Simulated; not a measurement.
# ZrK, r2SCAN: a self-consistent calculation at fixed positions

Program: an electronic-structure code (development build), plane waves with its own PAW datasets. The cell is disordered. It was generated, and needn't be a real material.

## Input

Lengths are in Å, energies in eV and positions fractional. Keys for the starting density, mixing and convergence are left out.

```yaml
crystal:
  lattice:
    - [3.694504, 0.052362, -0.214281]
    - [0.196704, 4.536288, -0.028981]
    - [0.2138, -0.409677, 4.066909]
  atoms:
    - { symbol: Zr, position: [0.91852, 0.831342, 0.74878] }
    - { symbol: K, position: [0.334576, 0.352132, 0.198215] }
kpoints:
  mp_grid: { grid: [5, 4, 5], shift: [0.5, 0.5, 0.0] }
magnetization:
  spin_polarized: false
scf:
  occupations: { method: fermi_dirac, width: 0.1277 }
  lower_state_search: "off"
hamiltonian:
  pseudopotentials: { kind: paw }
  xc: r2scan
basis:
  ecutwfc: 500
```

## Result

- Free energy: -5734.1164 eV per cell, -2867.0582 eV per atom (its zero depends on the PAW datasets)
- Energy extrapolated to zero smearing: -5734.0410 eV per cell
- Valence electrons: 21
- k-points at the start of the run: 50
- Spin: not polarised

Electrons near each atom are the smooth valence density's integral over a sphere (radii in Å: Zr 1.40, K 1.40). The spheres may overlap, only waves up to 11 Å⁻¹ are summed, and the values aren't ionic charges.

| Atom | Electrons |
|---|---|
| Zr 1 | 9.75 |
| K 2 | 7.94 |

Long-wave Fourier components of the smooth valence density, as its integral over the cell times exp(-iG·r), in electrons:

| h k l | d, Å | Re | Im |
|---|---|---|---|
| 0 1 0 | 4.509 | 0.15 | 2.02 |
| 0 0 1 | 4.071 | 1.91 | 1.83 |
| 1 0 0 | 3.695 | 3.16 | -1.57 |
| 0 1 -1 | 3.191 | 8.31 | -7.33 |
| 1 1 0 | 2.942 | -1.90 | 10.2 |
| 0 1 1 | 2.877 | -9.39 | 4.15 |
| 1 -1 0 | 2.781 | 9.17 | -2.25 |
| 1 0 -1 | 2.737 | 5.52 | -8.01 |
| 1 0 1 | 2.735 | -7.09 | 5.43 |
| 1 1 -1 | 2.466 | 0.39 | -0.35 |
| 1 -1 1 | 2.367 | 3.82 | 0.08 |
| 1 1 1 | 2.311 | -1.24 | 2.47 |
| 0 2 0 | 2.254 | -3.25 | 7.13 |
| 1 -1 -1 | 2.231 | -1.26 | 0.24 |

This state isn't known to be the ground state.
